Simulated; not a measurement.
# Tm2Si2O7Tl2Co2, a composed functional +U: a self-consistent calculation at fixed positions

Program: an electronic-structure code (development build), plane waves with its own PAW datasets. The cell is a stack of two films. It was generated, and needn't be a real material.

## Input

Lengths are in Å, energies in eV and positions fractional. Keys for the starting density, mixing and convergence are left out.

```yaml
crystal:
  lattice:
    - [4.543047, 0.049031, 0.020949]
    - [1.868537, 6.708279, -0.084223]
    - [0.038976, -0.117047, 8.712817]
  atoms:
    - { symbol: Tm, position: [0.041564, 0.326638, 0.246395] }
    - { symbol: Tm, position: [0.032832, 0.821489, 0.125876] }
    - { symbol: Si, position: [0.630301, 0.033535, 0.452202] }
    - { symbol: Si, position: [0.457752, 0.598692, 0.45373] }
    - { symbol: O, position: [0.325602, 0.200839, 0.45143] }
    - { symbol: O, position: [0.742688, 0.439571, 0.459262] }
    - { symbol: O, position: [0.542369, 0.81474, 0.458367] }
    - { symbol: O, position: [0.820887, 0.05009, 0.295285] }
    - { symbol: O, position: [0.267389, 0.581114, 0.292791] }
    - { symbol: O, position: [0.252234, 0.082683, 0.082232] }
    - { symbol: O, position: [0.817968, 0.557286, 0.079466] }
    - { symbol: Tl, position: [0.124233, 0.785893, 0.812504] }
    - { symbol: Tl, position: [0.854147, 0.337815, 0.870183] }
    - { symbol: Co, position: [0.487211, 0.068441, 0.834288] }
    - { symbol: Co, position: [0.32057, 0.397018, 0.656795] }
kpoints:
  mp_grid: { grid: [4, 3, 2], shift: [0.5, 0.5, 0.5] }
magnetization:
  spin_polarized: false
scf:
  occupations: { method: methfessel_paxton, width: 0.1243 }
hamiltonian:
  pseudopotentials: { kind: paw }
  xc: { exchange: { slater: 0.78, pbe: 0.22 }, correlation: lyp }
  hubbard:
    projectors: all-electron-ortho-atomic
    sites:
      - { species: Co, l: d, u_eff: 1.32 }
      - { species: Tm, l: f, u_eff: 7.08 }
basis:
  ecutwfc: 420
```

## Result

- Free energy: -62744.3387 eV per cell, -4182.9559 eV per atom (its zero depends on the PAW datasets)
- Energy extrapolated to zero smearing: -62744.3390 eV per cell
- Valence electrons: 156
- k-points at the start of the run: 12
- Spin: not polarised

Electrons near each atom are the smooth valence density's integral over a sphere (radii in Å: Tm 1.40, Si 1.40, O 0.95, Tl 1.40, Co 1.39). The spheres may overlap, only waves up to 11 Å⁻¹ are summed, and the values aren't ionic charges.

| Atom | Electrons |
|---|---|
| Tm 1 | 20.90 |
| Tm 2 | 20.89 |
| Si 3 | 6.15 |
| Si 4 | 6.79 |
| O 5 | 5.81 |
| O 6 | 5.89 |
| O 7 | 5.85 |
| O 8 | 5.78 |
| O 9 | 5.74 |
| O 10 | 5.50 |
| O 11 | 5.53 |
| Tl 12 | 11.23 |
| Tl 13 | 11.19 |
| Co 14 | 16.09 |
| Co 15 | 16.20 |

Eigenvalues of the Hubbard occupation matrices (for one spin):

- Tm 1 4f: 0.08 1.00 1.00 1.00 1.00 1.00 1.00
- Tm 2 4f: 0.17 1.00 1.00 1.00 1.00 1.00 1.00
- Co 14 3d: 0.52 0.72 0.87 0.92 0.95
- Co 15 3d: 0.56 0.73 0.83 0.88 0.95

Long-wave Fourier components of the smooth valence density, as its integral over the cell times exp(-iG·r), in electrons:

| h k l | d, Å | Re | Im |
|---|---|---|---|
| 0 0 1 | 8.710 | 11.3 | -13.3 |
| 0 1 0 | 6.686 | -3.08 | -15.5 |
| 0 1 -1 | 5.375 | 11.7 | 9.26 |
| 0 1 1 | 5.235 | 22.6 | 15.0 |
| 1 0 0 | 4.363 | 20.5 | -20.1 |
| 0 0 2 | 4.355 | -25.2 | 2.82 |
| 1 1 0 | 4.234 | -11.9 | 9.11 |
| 1 0 1 | 3.926 | 30.8 | -33.7 |
| 1 0 -1 | 3.876 | 21.3 | 39.9 |
| 1 1 -1 | 3.810 | 20.0 | 0.50 |
| 1 1 1 | 3.805 | -10.0 | -3.61 |
| 0 1 -2 | 3.696 | -10.2 | 2.67 |
| 0 1 2 | 3.604 | 17.0 | 24.7 |
| 0 2 0 | 3.343 | -7.45 | 27.3 |

This state isn't known to be the ground state.
